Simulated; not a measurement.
# SePtF6, PBE: a self-consistent calculation at fixed positions

Program: an electronic-structure code (development build), plane waves with its own PAW datasets. The cell is a known structure type with other elements put in, then strained and with its atoms displaced. It was generated, and needn't be a real material.

## Input

Lengths are in Å, energies in eV and positions fractional. Keys for the starting density, mixing and convergence are left out.

```yaml
crystal:
  lattice:
    - [5.233266, -0.006447, -0.004079]
    - [-2.622216, 4.53204, -0.016509]
    - [-0.000142, -3.039494, 5.005319]
  atoms:
    - { symbol: Se, position: [0.004962, 0.990683, 0.977835] }
    - { symbol: Pt, position: [0.517773, 0.035612, 0.53513] }
    - { symbol: F, position: [0.278465, 0.197609, 0.716663] }
    - { symbol: F, position: [0.571382, 0.856993, 0.714894] }
    - { symbol: F, position: [0.915175, 0.484158, 0.778469] }
    - { symbol: F, position: [0.691342, 0.776454, 0.237629] }
    - { symbol: F, position: [0.42938, 0.14612, 0.284466] }
    - { symbol: F, position: [0.0949, 0.549319, 0.270381] }
kpoints:
  mp_grid: { grid: [4, 5, 4], shift: [0.0, 0.5, 0.0] }
magnetization:
  spin_polarized: false
scf:
  occupations: { method: fermi_dirac }
  lower_state_search: "off"
hamiltonian:
  pseudopotentials: { kind: paw }
  xc: pbe
basis:
  ecutwfc: 420
```

## Result

- Free energy: -22832.7704 eV per cell, -2854.0963 eV per atom (its zero depends on the PAW datasets)
- Energy extrapolated to zero smearing: -22832.6662 eV per cell
- Valence electrons: 76
- k-points at the start of the run: 42
- Spin: not polarised

Electrons near each atom are the smooth valence density's integral over a sphere (radii in Å: Se 1.40, Pt 1.40, F 0.96). The spheres may overlap, only waves up to 11 Å⁻¹ are summed, and the values aren't ionic charges.

| Atom | Electrons |
|---|---|
| Se 1 | 14.29 |
| Pt 2 | 17.53 |
| F 3 | 6.66 |
| F 4 | 6.77 |
| F 5 | 6.64 |
| F 6 | 6.56 |
| F 7 | 6.67 |
| F 8 | 6.57 |

Long-wave Fourier components of the smooth valence density, as its integral over the cell times exp(-iG·r), in electrons:

| h k l | d, Å | Re | Im |
|---|---|---|---|
| 0 0 1 | 4.993 | -4.17 | 4.63 |
| 0 1 -1 | 4.345 | -8.02 | -0.46 |
| 1 -1 0 | 4.338 | -4.31 | -3.36 |
| 1 0 0 | 4.326 | -4.92 | 0.48 |
| 1 -1 1 | 3.885 | 23.0 | -0.34 |
| 1 0 -1 | 3.883 | 27.2 | 0.68 |
| 0 1 0 | 3.861 | 23.1 | -0.68 |
| 0 1 -2 | 2.897 | 19.5 | 2.37 |
| 1 -1 -1 | 2.884 | 20.7 | 0.93 |
| 1 0 1 | 2.878 | 22.2 | 1.19 |
| 1 -2 1 | 2.618 | 1.33 | 0.24 |
| 2 -1 0 | 2.617 | 3.59 | -2.20 |
| 1 1 -1 | 2.612 | 10.3 | -2.23 |
| 1 0 -2 | 2.504 | 2.96 | -8.69 |

This state isn't known to be the ground state.
